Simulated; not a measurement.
# Se4BiCdCu2, r2SCAN: a self-consistent calculation at fixed positions

Program: an electronic-structure code (development build), plane waves with its own PAW datasets. The cell is a known structure type with other elements put in, then strained and with its atoms displaced. It was generated, and needn't be a real material.

## Input

Lengths are in Å, energies in eV and positions fractional. Keys for the starting density, mixing and convergence are left out.

```yaml
crystal:
  lattice:
    - [-0.013797, 5.945298, 0.028303]
    - [5.951579, -0.013797, -0.001389]
    - [2.970249, 2.938087, -5.761744]
  atoms:
    - { symbol: Se, position: [0.399427, 0.399293, 0.729471] }
    - { symbol: Se, position: [0.599539, 0.123419, 0.282613] }
    - { symbol: Se, position: [0.865996, 0.878933, 0.724074] }
    - { symbol: Se, position: [0.117835, 0.589564, 0.285377] }
    - { symbol: Bi, position: [0.497583, 0.494598, 0.009258] }
    - { symbol: Cd, position: [0.998042, 0.995879, 0.005755] }
    - { symbol: Cu, position: [0.744556, 0.24927, 0.508153] }
    - { symbol: Cu, position: [0.236801, 0.749328, 0.505949] }
kpoints:
  mp_grid: { grid: [4, 4, 3], shift: [0.0, 0.5, 0.0] }
magnetization:
  spin_polarized: true
  magnetic_field: 41.62
scf:
  occupations: { method: fermi_dirac, width: 0.0921 }
hamiltonian:
  pseudopotentials: { kind: paw }
  xc: r2scan
basis:
  ecutwfc: 500
```

## Result

- Free energy: -55855.9694 eV per cell, -6981.9962 eV per atom (its zero depends on the PAW datasets)
- Energy extrapolated to zero smearing: -55855.9314 eV per cell
- Valence electrons: 137
- k-points at the start of the run: 24
- Spin: collinear, with every site's spin moment under 0.01 μB

Electrons near each atom are the smooth valence density's integral over a sphere (radii in Å: Se 1.40, Bi 1.40, Cd 1.40, Cu 1.40). The spheres may overlap, only waves up to 11 Å⁻¹ are summed, and the values aren't ionic charges.

| Atom | Electrons |
|---|---|
| Se 1 | 15.16 |
| Se 2 | 15.18 |
| Se 3 | 15.17 |
| Se 4 | 15.16 |
| Bi 5 | 13.00 |
| Cd 6 | 18.62 |
| Cu 7 | 18.57 |
| Cu 8 | 18.48 |

Long-wave Fourier components of the smooth valence density, as its integral over the cell times exp(-iG·r), in electrons:

| h k l | d, Å | Re | Im |
|---|---|---|---|
| 0 0 1 | 5.775 | -15.4 | 0.55 |
| 1 0 0 | 5.307 | 3.39 | 1.00 |
| 0 1 1 | 5.291 | 2.54 | 0.51 |
| 0 1 0 | 5.290 | 2.56 | -0.90 |
| 1 0 1 | 5.266 | 1.16 | -1.11 |
| 1 -1 0 | 4.216 | -6.14 | -0.80 |
| 1 1 1 | 4.196 | -6.07 | -0.76 |
| 1 -1 -1 | 3.417 | 56.1 | -42.6 |
| 1 1 0 | 3.405 | 52.0 | 48.9 |
| 1 -1 1 | 3.394 | 54.8 | 44.5 |
| 1 1 2 | 3.384 | 52.5 | -47.5 |
| 1 0 -1 | 3.246 | 7.81 | 0.63 |
| 0 1 2 | 3.233 | 8.93 | -0.22 |
| 0 1 -1 | 3.232 | 8.73 | -0.51 |

This state isn't known to be the ground state.
